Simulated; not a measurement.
# Mg4Pb4Li8, PBE: a self-consistent calculation at fixed positions

Program: an electronic-structure code (development build), plane waves with its own PAW datasets. The cell is strained, with displaced atoms. It was generated, and needn't be a real material.

## Input

Lengths are in Å, energies in eV and positions fractional. Keys for the starting density, mixing and convergence are left out.

```yaml
crystal:
  lattice:
    - [-3.523031, 0.06294, 3.472399]
    - [3.499012, -6.413983, 3.322499]
    - [3.428267, 6.46912, 3.503516]
  atoms:
    - { symbol: Mg, position: [0.986904, 0.028043, 0.017034] }
    - { symbol: Mg, position: [0.032229, 0.51675, 0.542598] }
    - { symbol: Mg, position: [0.506135, 0.977589, 0.455349] }
    - { symbol: Mg, position: [0.447426, 0.502838, 0.001653] }
    - { symbol: Pb, position: [0.960029, 0.245871, 0.70369] }
    - { symbol: Pb, position: [0.982847, 0.771738, 0.23259] }
    - { symbol: Pb, position: [0.506732, 0.230135, 0.258836] }
    - { symbol: Pb, position: [0.534973, 0.750529, 0.75071] }
    - { symbol: Li, position: [0.991886, 0.149267, 0.419556] }
    - { symbol: Li, position: [0.015545, 0.647115, 0.881189] }
    - { symbol: Li, position: [0.520495, 0.11043, 0.836256] }
    - { symbol: Li, position: [0.439715, 0.657034, 0.409088] }
    - { symbol: Li, position: [0.036284, 0.342481, 0.126459] }
    - { symbol: Li, position: [0.991415, 0.891222, 0.635361] }
    - { symbol: Li, position: [0.464476, 0.396851, 0.60136] }
    - { symbol: Li, position: [0.50952, 0.90127, 0.092202] }
kpoints:
  mp_grid: { grid: [4, 3, 3], shift: [0.5, 0.0, 0.5] }
magnetization:
  spin_polarized: false
scf:
  occupations: { method: fermi_dirac }
  lower_state_search: "off"
hamiltonian:
  pseudopotentials: { kind: paw }
  xc: pbe
basis:
  ecutwfc: 420
```

## Result

- Free energy: -56960.1992 eV per cell, -3560.0124 eV per atom (its zero depends on the PAW datasets)
- Energy extrapolated to zero smearing: -56960.1406 eV per cell
- Valence electrons: 120
- k-points at the start of the run: 18
- Spin: not polarised

Electrons near each atom are the smooth valence density's integral over a sphere (radii in Å: Mg 1.40, Pb 1.40, Li 1.40). The spheres may overlap, only waves up to 11 Å⁻¹ are summed, and the values aren't ionic charges.

| Atom | Electrons |
|---|---|
| Mg 1 | 8.89 |
| Mg 2 | 8.93 |
| Mg 3 | 8.91 |
| Mg 4 | 8.77 |
| Pb 5 | 12.21 |
| Pb 6 | 12.11 |
| Pb 7 | 12.16 |
| Pb 8 | 12.19 |
| Li 9 | 3.14 |
| Li 10 | 2.78 |
| Li 11 | 2.70 |
| Li 12 | 2.77 |
| Li 13 | 2.69 |
| Li 14 | 2.75 |
| Li 15 | 2.84 |
| Li 16 | 2.89 |

Long-wave Fourier components of the smooth valence density, as the integral over the cell of the density times exp(-iG·r), in electrons:

| h k l | d, Å | Re | Im |
|---|---|---|---|
| 0 0 1 | 7.806 | -3.33 | -0.01 |
| 0 1 0 | 7.716 | 4.70 | 0.68 |
| 0 1 -1 | 6.440 | 2.24 | 10.2 |
| 1 0 0 | 4.945 | 0.31 | 1.78 |
| 0 1 1 | 4.862 | -0.68 | -4.96 |
| 1 -1 0 | 4.217 | -0.32 | 9.54 |
| 1 0 1 | 4.185 | -3.52 | 2.25 |
| 1 0 -1 | 4.169 | 2.59 | -3.49 |
| 1 1 0 | 4.112 | 0.11 | 4.88 |
| 1 -1 1 | 3.973 | -5.97 | -2.52 |
| 0 1 -2 | 3.945 | 0.13 | -6.49 |
| 0 2 -1 | 3.910 | 0.76 | -2.44 |
| 0 0 2 | 3.903 | -4.72 | -8.30 |
| 1 1 -1 | 3.872 | -7.74 | 2.94 |

This state isn't known to be the ground state.
